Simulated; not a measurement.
# ZrCu2, PBE: a self-consistent calculation at fixed positions

Program: an electronic-structure code (development build), plane waves with its own PAW datasets. The cell is a crystal's, with a point defect. It was generated, and needn't be a real material.

## Input

Lengths are in Å, energies in eV and positions fractional. Keys for the starting density, mixing and convergence are left out.

```yaml
crystal:
  lattice:
    - [0.007508, 2.954058, 2.993283]
    - [2.966725, 0.016855, 2.983936]
    - [2.996591, 2.974577, -0.013012]
  atoms:
    - { symbol: Zr, position: [0.542743, 0.502521, 0.486393] }
    - { symbol: Cu, position: [0.253614, 0.263348, 0.279714] }
    - { symbol: Cu, position: [0.702724, 0.773686, 0.792518] }
kpoints:
  mp_grid: { grid: [5, 5, 5], shift: [0.5, 0.5, 0.0] }
magnetization:
  spin_polarized: false
scf:
  occupations: { method: fermi_dirac }
  lower_state_search: "off"
hamiltonian:
  pseudopotentials: { kind: paw }
  xc: pbe
basis:
  ecutwfc: 420
```

## Result

- Free energy: -17432.4381 eV per cell, -5810.8127 eV per atom (its zero depends on the PAW datasets)
- Energy extrapolated to zero smearing: -17432.4065 eV per cell
- Valence electrons: 50
- k-points at the start of the run: 63
- Spin: not polarised

Electrons near each atom are the smooth valence density's integral over a sphere (radii in Å: Zr 1.40, Cu 1.40). The spheres may overlap, only waves up to 11 Å⁻¹ are summed, and the values aren't ionic charges.

| Atom | Electrons |
|---|---|
| Zr 1 | 10.30 |
| Cu 2 | 18.76 |
| Cu 3 | 18.78 |

Long-wave Fourier components of the smooth valence density, as its integral over the cell times exp(-iG·r), in electrons:

| h k l | d, Å | Re | Im |
|---|---|---|---|
| 0 0 1 | 3.461 | -5.56 | -0.86 |
| 1 1 1 | 3.441 | -4.00 | 0.79 |
| 1 0 0 | 3.429 | -11.3 | 1.12 |
| 0 1 0 | 3.415 | -5.71 | -0.01 |
| 1 1 0 | 2.995 | -23.1 | -2.27 |
| 0 1 1 | 2.978 | -21.3 | 10.1 |
| 1 0 1 | 2.956 | -22.8 | 1.51 |
| 1 0 -1 | 2.120 | 25.1 | 7.03 |
| 1 1 2 | 2.111 | 24.9 | -10.3 |
| 0 1 -1 | 2.105 | 26.9 | 2.25 |
| 1 2 1 | 2.104 | 25.7 | -8.20 |
| 2 1 1 | 2.103 | 25.9 | -3.16 |
| 1 -1 0 | 2.085 | 25.6 | 4.89 |
| 1 1 -1 | 1.809 | -5.68 | 0.07 |

This state isn't known to be the ground state.
